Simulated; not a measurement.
# RbCd4As3Sb2Te3, r2SCAN: a self-consistent calculation at fixed positions

Program: an electronic-structure code (development build), plane waves with its own PAW datasets. The cell is a stack of two films. It was generated, and needn't be a real material.

## Input

Lengths are in Å, energies in eV and positions fractional. Keys for the starting density, mixing and convergence are left out.

```yaml
crystal:
  lattice:
    - [11.462585, 0.010286, 0.005467]
    - [0.395009, -4.333246, 0.001665]
    - [0.003729, -0.002658, 7.807903]
  atoms:
    - { symbol: Rb, position: [0.119334, 0.270719, 0.185427] }
    - { symbol: Cd, position: [0.856039, 0.404766, 0.514592] }
    - { symbol: Cd, position: [0.343576, 0.642972, 0.420957] }
    - { symbol: Cd, position: [0.529068, 0.55831, 0.07879] }
    - { symbol: Cd, position: [0.70281, 0.967241, 0.30157] }
    - { symbol: As, position: [0.324327, 0.66172, 0.036677] }
    - { symbol: As, position: [0.916362, 0.870059, 0.339426] }
    - { symbol: As, position: [0.603941, 0.522441, 0.470778] }
    - { symbol: Sb, position: [0.658902, 0.899391, 0.937421] }
    - { symbol: Sb, position: [0.225815, 0.895338, 0.773552] }
    - { symbol: Te, position: [0.041571, 0.390627, 0.685168] }
    - { symbol: Te, position: [0.764505, 0.896731, 0.617802] }
    - { symbol: Te, position: [0.442346, 0.41133, 0.85713] }
kpoints:
  mp_grid: { grid: [2, 4, 3], shift: [0.0, 0.5, 0.5] }
magnetization:
  spin_polarized: false
scf:
  occupations: { method: fermi_dirac }
  lower_state_search: "off"
hamiltonian:
  pseudopotentials: { kind: paw }
  xc: r2scan
basis:
  ecutwfc: 500
```

## Result

- Free energy: -84915.7997 eV per cell, -6531.9846 eV per atom (its zero depends on the PAW datasets)
- Energy extrapolated to zero smearing: -84915.7125 eV per cell
- Valence electrons: 212
- k-points at the start of the run: 12
- Spin: not polarised

Electrons near each atom are the smooth valence density's integral over a sphere (radii in Å: Rb 1.40, Cd 1.40, As 1.40, Sb 1.40, Te 1.40). The spheres may overlap, only waves up to 11 Å⁻¹ are summed, and the values aren't ionic charges.

| Atom | Electrons |
|---|---|
| Rb 1 | 7.48 |
| Cd 2 | 19.22 |
| Cd 3 | 18.59 |
| Cd 4 | 19.49 |
| Cd 5 | 18.97 |
| As 6 | 14.71 |
| As 7 | 14.18 |
| As 8 | 13.95 |
| Sb 9 | 13.23 |
| Sb 10 | 13.01 |
| Te 11 | 14.16 |
| Te 12 | 14.39 |
| Te 13 | 14.80 |

Long-wave Fourier components of the smooth valence density, as its integral over the cell times exp(-iG·r), in electrons:

| h k l | d, Å | Re | Im |
|---|---|---|---|
| 1 0 0 | 11.416 | -26.5 | 22.3 |
| 0 0 1 | 7.808 | -21.9 | -5.17 |
| 1 0 1 | 6.447 | -20.6 | -22.5 |
| 1 0 -1 | 6.442 | -52.3 | -42.7 |
| 2 0 0 | 5.708 | -15.0 | 9.10 |
| 2 0 1 | 4.610 | 21.4 | -22.6 |
| 2 0 -1 | 4.606 | 15.1 | -22.7 |
| 0 1 0 | 4.334 | -25.6 | 34.5 |
| 1 1 0 | 4.178 | 27.1 | 2.44 |
| 1 -1 0 | 3.936 | 20.3 | 50.9 |
| 0 0 2 | 3.904 | 20.5 | 14.3 |
| 3 0 0 | 3.805 | 17.9 | 4.16 |
| 0 1 1 | 3.790 | 19.3 | -0.52 |
| 0 1 -1 | 3.788 | -10.3 | 8.63 |

This state isn't known to be the ground state.
